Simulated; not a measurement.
# Pr2Mg2F8, PBE: a self-consistent calculation at fixed positions

Program: an electronic-structure code (development build), plane waves with its own PAW datasets. The cell is a known structure type with other elements put in, then strained and with its atoms displaced. It was generated, and needn't be a real material.

## Input

Lengths are in Å, energies in eV and positions fractional. Keys for the starting density, mixing and convergence are left out.

```yaml
crystal:
  lattice:
    - [3.9671, -0.001875, -0.006277]
    - [1.987, -7.368001, -0.00808]
    - [0.008989, -0.003846, -5.674939]
  atoms:
    - { symbol: Pr, position: [0.343782, 0.316225, 0.948996] }
    - { symbol: Pr, position: [0.652177, 0.681478, 0.45177] }
    - { symbol: Mg, position: [0.921721, 0.16778, 0.403919] }
    - { symbol: Mg, position: [0.087352, 0.833422, 0.902642] }
    - { symbol: F, position: [0.846884, 0.320974, 0.687197] }
    - { symbol: F, position: [0.151256, 0.680436, 0.18259] }
    - { symbol: F, position: [0.042156, 0.932384, 0.574871] }
    - { symbol: F, position: [0.974093, 0.06539, 0.075011] }
    - { symbol: F, position: [0.804201, 0.398973, 0.21231] }
    - { symbol: F, position: [0.2119, 0.601748, 0.712606] }
    - { symbol: F, position: [0.42383, 0.172877, 0.386718] }
    - { symbol: F, position: [0.586096, 0.827831, 0.88938] }
kpoints:
  mp_grid: { grid: [5, 3, 3], shift: [0.5, 0.5, 0.0] }
magnetization:
  spin_polarized: false
scf:
  occupations: { method: gaussian, width: 0.0114 }
  lower_state_search: "off"
hamiltonian:
  pseudopotentials: { kind: paw }
  xc: pbe
basis:
  ecutwfc: 420
```

## Result

- Free energy: -24199.8312 eV per cell, -2016.6526 eV per atom (its zero depends on the PAW datasets)
- Energy extrapolated to zero smearing: -24199.8279 eV per cell
- Valence electrons: 102
- k-points at the start of the run: 23
- Spin: not polarised

Electrons near each atom are the smooth valence density's integral over a sphere (radii in Å: Pr 1.40, Mg 1.40, F 0.96). The spheres may overlap, only waves up to 11 Å⁻¹ are summed, and the values aren't ionic charges.

| Atom | Electrons |
|---|---|
| Pr 1 | 10.45 |
| Pr 2 | 10.45 |
| Mg 3 | 9.91 |
| Mg 4 | 9.98 |
| F 5 | 6.75 |
| F 6 | 6.75 |
| F 7 | 6.75 |
| F 8 | 6.75 |
| F 9 | 6.75 |
| F 10 | 6.75 |
| F 11 | 6.75 |
| F 12 | 6.75 |

Long-wave Fourier components of the smooth valence density, as its integral over the cell times exp(-iG·r), in electrons:

| h k l | d, Å | Re | Im |
|---|---|---|---|
| 0 1 0 | 7.367 | 2.17 | 0.03 |
| 0 0 1 | 5.675 | 0.17 | 0.21 |
| 0 1 1 | 4.499 | -9.59 | 3.49 |
| 0 1 -1 | 4.493 | 9.93 | 3.62 |
| 1 1 0 | 3.832 | 17.3 | -0.97 |
| 1 0 0 | 3.830 | 16.7 | -0.91 |
| 0 2 0 | 3.683 | -20.2 | 0.12 |
| 1 1 1 | 3.181 | -6.12 | 11.4 |
| 1 0 1 | 3.179 | 7.17 | -11.0 |
| 1 0 -1 | 3.171 | -6.39 | -9.88 |
| 1 1 -1 | 3.171 | 5.34 | 10.2 |
| 0 2 1 | 3.092 | -17.2 | 17.4 |
| 0 2 -1 | 3.088 | 17.1 | 17.6 |
| 1 2 0 | 3.087 | 1.39 | 0.51 |

This state isn't known to be the ground state.
